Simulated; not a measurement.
# I2Sb2S4Mn2, PBEsol: a self-consistent calculation at fixed positions

Program: an electronic-structure code (development build), plane waves with its own PAW datasets. The cell is a known structure type with other elements put in, at an estimated volume. It was generated, and needn't be a real material.

## Input

Lengths are in Å, energies in eV and positions fractional. Keys for the starting density, mixing and convergence are left out.

```yaml
crystal:
  lattice:
    - [0.0, 4.00016268, 0.0]
    - [6.60053049, -2.00008134, 0.0]
    - [0.22198671, 0.0, -10.01306283]
  atoms:
    - { symbol: I, position: [0.36336, 0.72672, 0.9229] }
    - { symbol: I, position: [0.63664, 0.27328, 0.0771] }
    - { symbol: Sb, position: [0.29385, 0.5877, 0.31524] }
    - { symbol: Sb, position: [0.70615, 0.4123, 0.68476] }
    - { symbol: S, position: [0.07442, 0.14884, 0.74199] }
    - { symbol: S, position: [0.92558, 0.85116, 0.25801] }
    - { symbol: S, position: [0.3611, 0.7222, 0.55477] }
    - { symbol: S, position: [0.6389, 0.2778, 0.44523] }
    - { symbol: Mn, position: [0.0, 0.0, 0.5] }
    - { symbol: Mn, position: [0.0, 0.0, 0.0] }
kpoints:
  mp_grid: { grid: [5, 3, 2], shift: [0.5, 0.5, 0.0] }
magnetization:
  spin_polarized: false
scf:
  occupations: { method: fermi_dirac }
  lower_state_search: "off"
hamiltonian:
  pseudopotentials: { kind: paw }
  xc: pbesol
basis:
  ecutwfc: 420
```

## Result

- Free energy: -38955.9855 eV per cell, -3895.5985 eV per atom (its zero depends on the PAW datasets)
- Energy extrapolated to zero smearing: -38955.6843 eV per cell
- Valence electrons: 118
- k-points at the start of the run: 16
- Spin: not polarised

Electrons near each atom are the smooth valence density's integral over a sphere (radii in Å: I 1.40, Sb 1.40, S 1.32, Mn 1.40). The spheres may overlap, only waves up to 11 Å⁻¹ are summed, and the values aren't ionic charges.

| Atom | Electrons |
|---|---|
| I 1 | 15.04 |
| I 2 | 15.04 |
| Sb 3 | 12.84 |
| Sb 4 | 12.84 |
| S 5 | 5.14 |
| S 6 | 5.14 |
| S 7 | 5.14 |
| S 8 | 5.14 |
| Mn 9 | 13.90 |
| Mn 10 | 14.03 |

Long-wave Fourier components of the smooth valence density, as its integral over the cell times exp(-iG·r), in electrons:

| h k l | d, Å | Re | Im |
|---|---|---|---|
| 0 0 1 | 10.013 | 6.23 | 0.00 |
| 0 1 0 | 6.599 | 5.10 | 0.00 |
| 0 1 1 | 5.567 | 9.04 | 0.00 |
| 0 1 -1 | 5.455 | 2.88 | 0.00 |
| 0 0 2 | 5.006 | 23.2 | 0.00 |
| 0 1 2 | 4.032 | 4.51 | 0.00 |
| 0 1 -2 | 3.947 | 52.7 | 0.00 |
| 1 0 0 | 3.828 | 3.81 | 0.00 |
| 1 -1 0 | 3.828 | 3.81 | 0.00 |
| 1 0 1 | 3.583 | -12.2 | 0.00 |
| 1 -1 -1 | 3.583 | -12.2 | 0.00 |
| 1 0 -1 | 3.568 | -2.74 | 0.00 |
| 1 -1 1 | 3.568 | -2.74 | 0.00 |
| 0 0 3 | 3.338 | 18.3 | 0.00 |

This state isn't known to be the ground state.
